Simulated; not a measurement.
# Br6BiHg, r2SCAN: a self-consistent calculation at fixed positions

Program: an electronic-structure code (development build), plane waves with its own PAW datasets. The cell is a crystal's, with a point defect. It was generated, and needn't be a real material.

## Input

Lengths are in Å, energies in eV and positions fractional. Keys for the starting density, mixing and convergence are left out.

```yaml
crystal:
  lattice:
    - [3.77061, 6.195304, 0.046601]
    - [3.502951, -6.040429, -0.02155]
    - [2.404761, 0.016818, -6.384442]
  atoms:
    - { symbol: Br, position: [0.203777, 0.187306, 0.76535] }
    - { symbol: Br, position: [0.744983, 0.775983, 0.214969] }
    - { symbol: Br, position: [0.008663, 0.634187, 0.722712] }
    - { symbol: Br, position: [0.400766, 0.053448, 0.235181] }
    - { symbol: Br, position: [0.038937, 0.388092, 0.262253] }
    - { symbol: Br, position: [0.567918, 0.918352, 0.709231] }
    - { symbol: Bi, position: [0.22877, 0.88646, 0.961152] }
    - { symbol: Hg, position: [0.828733, 0.184809, 0.015016] }
kpoints:
  mp_grid: { grid: [3, 3, 3], shift: [0.5, 0.5, 0.5] }
magnetization:
  spin_polarized: false
scf:
  occupations: { method: gaussian, width: 0.1356 }
  lower_state_search: "off"
hamiltonian:
  pseudopotentials: { kind: paw }
  xc: r2scan
basis:
  ecutwfc: 500
```

## Result

- Free energy: -42998.8944 eV per cell, -5374.8618 eV per atom (its zero depends on the PAW datasets)
- Energy extrapolated to zero smearing: -42998.8647 eV per cell
- Valence electrons: 77
- k-points at the start of the run: 14
- Spin: not polarised

Electrons near each atom are the smooth valence density's integral over a sphere (radii in Å: Br 1.40, Bi 1.40, Hg 1.40). The spheres may overlap, only waves up to 11 Å⁻¹ are summed, and the values aren't ionic charges.

| Atom | Electrons |
|---|---|
| Br 1 | 6.20 |
| Br 2 | 6.02 |
| Br 3 | 6.03 |
| Br 4 | 6.09 |
| Br 5 | 6.02 |
| Br 6 | 6.04 |
| Bi 7 | 12.80 |
| Hg 8 | 18.43 |

Long-wave Fourier components of the smooth valence density, as its integral over the cell times exp(-iG·r), in electrons:

| h k l | d, Å | Re | Im |
|---|---|---|---|
| 0 0 1 | 6.392 | 29.2 | 1.14 |
| 1 -1 0 | 6.113 | -20.2 | 4.56 |
| 1 0 0 | 6.065 | 12.7 | 0.93 |
| 0 1 0 | 5.841 | 21.1 | -6.03 |
| 1 0 1 | 5.279 | 17.2 | 4.48 |
| 0 1 1 | 5.167 | 10.7 | -5.78 |
| 1 -1 -1 | 4.442 | -16.9 | 3.79 |
| 1 -1 1 | 4.394 | -8.21 | 1.95 |
| 1 0 -1 | 3.851 | 1.30 | 2.91 |
| 0 1 -1 | 3.777 | 17.2 | -9.77 |
| 2 -1 0 | 3.567 | -25.6 | 2.53 |
| 1 1 1 | 3.567 | 19.6 | -5.39 |
| 1 -2 0 | 3.431 | -20.7 | -5.99 |
| 1 1 0 | 3.405 | 1.95 | -8.84 |

This state isn't known to be the ground state.
